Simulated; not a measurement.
# Ag2As2Sr2, PBE: a self-consistent calculation at fixed positions

Program: an electronic-structure code (development build), plane waves with its own PAW datasets. The cell is a known structure type with other elements put in, then strained and with its atoms displaced. It was generated, and needn't be a real material.

## Input

Lengths are in Å, energies in eV and positions fractional. Keys for the starting density, mixing and convergence are left out.

```yaml
crystal:
  lattice:
    - [2.356695, 3.993186, 0.105244]
    - [-2.302384, 3.96183, 0.028386]
    - [0.137705, 0.13823, 8.381849]
  atoms:
    - { symbol: Ag, position: [0.99294, 0.966864, 0.006992] }
    - { symbol: Ag, position: [0.908591, 0.041476, 0.522547] }
    - { symbol: As, position: [0.276755, 0.382641, 0.790805] }
    - { symbol: As, position: [0.594485, 0.69533, 0.212636] }
    - { symbol: Sr, position: [0.314937, 0.366559, 0.230977] }
    - { symbol: Sr, position: [0.662079, 0.737502, 0.751085] }
kpoints:
  mp_grid: { grid: [5, 5, 2], shift: [0.0, 0.5, 0.5] }
magnetization:
  spin_polarized: false
scf:
  occupations: { method: fermi_dirac, width: 0.0303 }
  lower_state_search: "off"
hamiltonian:
  pseudopotentials: { kind: paw }
  xc: pbe
basis:
  ecutwfc: 420
```

## Result

- Free energy: -31980.7194 eV per cell, -5330.1199 eV per atom (its zero depends on the PAW datasets)
- Energy extrapolated to zero smearing: -31980.7172 eV per cell
- Valence electrons: 88
- k-points at the start of the run: 25
- Spin: not polarised

Electrons near each atom are the smooth valence density's integral over a sphere (radii in Å: Ag 1.40, As 1.40, Sr 1.40). The spheres may overlap, only waves up to 11 Å⁻¹ are summed, and the values aren't ionic charges.

| Atom | Electrons |
|---|---|
| Ag 1 | 17.94 |
| Ag 2 | 17.89 |
| As 3 | 14.12 |
| As 4 | 14.15 |
| Sr 5 | 8.34 |
| Sr 6 | 8.32 |

Long-wave Fourier components of the smooth valence density, as the integral over the cell of the density times exp(-iG·r), in electrons:

| h k l | d, Å | Re | Im |
|---|---|---|---|
| 0 0 1 | 8.375 | 8.20 | 1.73 |
| 0 0 2 | 4.188 | -4.35 | -6.59 |
| 1 0 0 | 4.041 | 9.99 | 3.36 |
| 0 1 0 | 3.996 | 11.7 | 3.99 |
| 1 1 0 | 3.976 | 11.8 | 8.80 |
| 1 0 1 | 3.705 | 5.31 | -1.36 |
| 1 1 1 | 3.638 | -14.1 | -4.46 |
| 0 1 -1 | 3.623 | -11.7 | 6.39 |
| 0 1 1 | 3.591 | 5.40 | 6.85 |
| 1 0 -1 | 3.577 | -6.48 | -16.5 |
| 1 1 -1 | 3.546 | 9.73 | 3.71 |
| 1 0 2 | 2.975 | 43.9 | 10.2 |
| 1 1 2 | 2.932 | 29.6 | 1.29 |
| 0 1 -2 | 2.908 | 30.1 | 1.53 |

This state isn't known to be the ground state.
